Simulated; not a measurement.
# Ta6Au2, r2SCAN: a self-consistent calculation at fixed positions

Program: an electronic-structure code (development build), plane waves with its own PAW datasets. The cell is disordered. It was generated, and needn't be a real material.

## Input

Lengths are in Å, energies in eV and positions fractional. Keys for the starting density, mixing and convergence are left out.

```yaml
crystal:
  lattice:
    - [4.808123, 0.642615, -0.230676]
    - [0.763354, 6.321148, -0.372404]
    - [-0.648017, 0.694069, 5.100705]
  atoms:
    - { symbol: Ta, position: [0.011656, 0.967037, 0.165385] }
    - { symbol: Ta, position: [0.714054, 0.324429, 0.364699] }
    - { symbol: Ta, position: [0.573943, 0.755524, 0.145515] }
    - { symbol: Ta, position: [0.041206, 0.597613, 0.90383] }
    - { symbol: Ta, position: [0.165511, 0.518369, 0.430939] }
    - { symbol: Ta, position: [0.239905, 0.040963, 0.696517] }
    - { symbol: Au, position: [0.755353, 0.933443, 0.573698] }
    - { symbol: Au, position: [0.607883, 0.379457, 0.836553] }
kpoints:
  mp_grid: { grid: [4, 3, 4], shift: [0.5, 0.5, 0.0] }
magnetization:
  spin_polarized: false
scf:
  occupations: { method: fermi_dirac }
  lower_state_search: "off"
hamiltonian:
  pseudopotentials: { kind: paw }
  xc: r2scan
basis:
  ecutwfc: 500
```

## Result

- Free energy: -85987.3243 eV per cell, -10748.4155 eV per atom (its zero depends on the PAW datasets)
- Energy extrapolated to zero smearing: -85987.1990 eV per cell
- Valence electrons: 116
- k-points at the start of the run: 24
- Spin: not polarised

Electrons near each atom are the smooth valence density's integral over a sphere (radii in Å: Ta 1.40, Au 1.40). The spheres may overlap, only waves up to 11 Å⁻¹ are summed, and the values aren't ionic charges.

| Atom | Electrons |
|---|---|
| Ta 1 | 11.44 |
| Ta 2 | 11.49 |
| Ta 3 | 11.36 |
| Ta 4 | 11.36 |
| Ta 5 | 11.42 |
| Ta 6 | 11.17 |
| Au 7 | 18.39 |
| Au 8 | 18.17 |

Long-wave Fourier components of the smooth valence density, as its integral over the cell times exp(-iG·r), in electrons:

| h k l | d, Å | Re | Im |
|---|---|---|---|
| 0 1 0 | 6.138 | 0.03 | 3.46 |
| 0 0 1 | 5.100 | -5.53 | 7.33 |
| 1 0 0 | 4.628 | 2.14 | 17.5 |
| 1 1 0 | 4.281 | 11.4 | 12.3 |
| 0 1 1 | 4.138 | -2.60 | 5.04 |
| 1 0 -1 | 3.768 | -3.31 | 1.86 |
| 0 1 -1 | 3.738 | -18.1 | 4.83 |
| 1 1 -1 | 3.432 | 12.5 | -8.57 |
| 1 -1 0 | 3.299 | 2.71 | -4.92 |
| 1 0 1 | 3.164 | -2.25 | -8.78 |
| 1 1 1 | 3.144 | 1.64 | -13.4 |
| 0 2 0 | 3.069 | 18.8 | 18.2 |
| 1 -1 -1 | 3.029 | -12.3 | -14.7 |
| 1 2 0 | 2.942 | -8.93 | -24.8 |

This state isn't known to be the ground state.
